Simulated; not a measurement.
# NaBiCs2Cl6, a composed functional: a self-consistent calculation at fixed positions

Program: an electronic-structure code (development build), plane waves with its own PAW datasets. The cell is a slab in vacuum. It was generated, and needn't be a real material.

## Input

Lengths are in Å, energies in eV and positions fractional. Keys for the starting density, mixing and convergence are left out.

```yaml
crystal:
  lattice:
    - [7.55267, 0.0, 0.0]
    - [-3.570669, 6.657092, 0.0]
    - [0.0, 0.0, 18.250438]
  atoms:
    - { symbol: Na, position: [0.182478, 0.641347, 0.283683] }
    - { symbol: Bi, position: [0.568508, 0.344303, 0.122455] }
    - { symbol: Cs, position: [0.281348, 0.682698, 0.039804] }
    - { symbol: Cs, position: [0.926001, 0.010567, 0.206738] }
    - { symbol: Cl, position: [0.40044, 0.99423, 0.204366] }
    - { symbol: Cl, position: [0.775411, 0.174165, 0.044533] }
    - { symbol: Cl, position: [0.777749, 0.717861, 0.045217] }
    - { symbol: Cl, position: [0.386061, 0.481369, 0.219541] }
    - { symbol: Cl, position: [0.307053, 0.232909, 0.024132] }
    - { symbol: Cl, position: [0.878022, 0.459212, 0.232537] }
kpoints:
  mp_grid: { grid: [3, 3, 1], shift: [0.0, 0.0, 0.0] }
magnetization:
  spin_polarized: false
scf:
  occupations: { method: cold, width: 0.2454 }
  lower_state_search: "off"
hamiltonian:
  pseudopotentials: { kind: paw }
  xc: { exchange: r2scan, correlation: pbesol }
basis:
  ecutwfc: 500
```

## Result

- Free energy: -31844.5228 eV per cell, -3184.4523 eV per atom (its zero depends on the PAW datasets)
- Energy extrapolated to zero smearing: -31844.5228 eV per cell
- Valence electrons: 84
- k-points at the start of the run: 5
- Spin: not polarised

Electrons near each atom are the smooth valence density's integral over a sphere (radii in Å: Na 1.40, Bi 1.40, Cs 1.40, Cl 1.28). The spheres may overlap, only waves up to 11 Å⁻¹ are summed, and the values aren't ionic charges.

| Atom | Electrons |
|---|---|
| Na 1 | 8.41 |
| Bi 2 | 12.49 |
| Cs 3 | 6.68 |
| Cs 4 | 6.68 |
| Cl 5 | 6.25 |
| Cl 6 | 6.19 |
| Cl 7 | 6.19 |
| Cl 8 | 6.26 |
| Cl 9 | 6.25 |
| Cl 10 | 6.30 |

Long-wave Fourier components of the smooth valence density, as the integral over the cell of the density times exp(-iG·r), in electrons:

| h k l | d, Å | Re | Im |
|---|---|---|---|
| 0 0 1 | 18.250 | 43.7 | -54.4 |
| 0 0 2 | 9.125 | -7.84 | -34.5 |
| 0 1 0 | 6.657 | -11.9 | -6.20 |
| 1 0 0 | 6.656 | -8.69 | -2.44 |
| 1 -1 0 | 6.482 | -4.60 | -7.31 |
| 0 1 1 | 6.254 | -5.37 | 1.03 |
| 0 1 -1 | 6.254 | 0.14 | -18.1 |
| 1 0 1 | 6.253 | -13.2 | 8.30 |
| 1 0 -1 | 6.253 | -7.31 | 0.62 |
| 1 -1 1 | 6.108 | -0.75 | -0.18 |
| 1 -1 -1 | 6.108 | 9.53 | -12.7 |
| 0 0 3 | 6.083 | 0.14 | 0.72 |
| 0 1 2 | 5.378 | -6.48 | -2.05 |
| 0 1 -2 | 5.378 | 16.1 | -5.56 |

This state isn't known to be the ground state.
